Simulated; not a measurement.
# Na2Cu2Pt, r2SCAN0: a self-consistent calculation at fixed positions

Program: an electronic-structure code (development build), plane waves with its own PAW datasets. The cell is a known structure type with other elements put in, at an estimated volume. It was generated, and needn't be a real material.

## Input

Lengths are in Å, energies in eV and positions fractional. Keys for the starting density, mixing and convergence are left out.

```yaml
crystal:
  lattice:
    - [0.0, 3.23833819, 0.0]
    - [4.76042996, 0.0, 0.0]
    - [2.38021448, 1.61916909, -4.97742672]
  atoms:
    - { symbol: Na, position: [0.32, 0.32, 0.36] }
    - { symbol: Na, position: [0.68, 0.68, 0.64] }
    - { symbol: Cu, position: [0.36, 0.86, 0.28], spin: 1.0 }
    - { symbol: Cu, position: [0.64, 0.14, 0.72], spin: 1.0 }
    - { symbol: Pt, position: [0.0, 0.0, 0.0] }
kpoints:
  mp_grid: { grid: [4, 3, 2], shift: [0, 0, 0] }
magnetization:
  spin_polarized: true
scf:
  occupations: { method: fermi_dirac, width: 0.0113 }
hamiltonian:
  pseudopotentials: { kind: paw }
  xc: r2scan0
basis:
  ecutwfc: 500
```

## Result

The hybrid ran on the mesh above. Its free energy and density were then corrected to a 6×4×4 mesh, by adding the change that an r2SCAN run showed between the two meshes.

- Free energy: -28762.7244 eV per cell, -5752.5449 eV per atom (its zero depends on the PAW datasets)
- Valence electrons: 74
- Spin: collinear
- Total spin moment of the cell: about 0.2 μB

Electrons near each atom are the smooth valence density's integral over a sphere (radii in Å: Na 1.40, Cu 1.40, Pt 1.40). The spheres may overlap, only waves up to 11 Å⁻¹ are summed, and the values aren't ionic charges. The spin moments are the program's own, from other spheres that don't overlap.

| Atom | Electrons | Spin moment, μB |
|---|---|---|
| Na 1 | 8.63 | 0.00 |
| Na 2 | 8.63 | 0.00 |
| Cu 3 | 19.55 | 0.02 |
| Cu 4 | 19.55 | 0.02 |
| Pt 5 | 17.84 | 0.08 |

Long-wave Fourier components of the smooth valence density, as its integral over the cell times exp(-iG·r), in electrons:

| h k l | d, Å | Re | Im |
|---|---|---|---|
| 0 0 1 | 4.977 | -1.46 | 0.00 |
| 0 1 0 | 4.295 | 28.8 | 0.00 |
| 0 1 1 | 4.295 | 28.8 | 0.00 |
| 1 0 0 | 3.079 | -13.4 | 0.00 |
| 1 0 1 | 3.079 | -13.4 | 0.00 |
| 0 1 2 | 2.722 | -2.36 | 0.00 |
| 0 1 -1 | 2.722 | -2.38 | 0.00 |
| 1 1 1 | 2.678 | -5.31 | 0.00 |
| 1 -1 0 | 2.678 | -5.31 | 0.00 |
| 0 0 2 | 2.489 | -18.2 | 0.00 |
| 0 2 1 | 2.380 | 46.1 | 0.00 |
| 1 1 2 | 2.358 | 5.53 | 0.00 |
| 1 -1 1 | 2.358 | 5.53 | 0.00 |
| 1 -1 -1 | 2.358 | 5.53 | 0.00 |

This state isn't known to be the ground state.
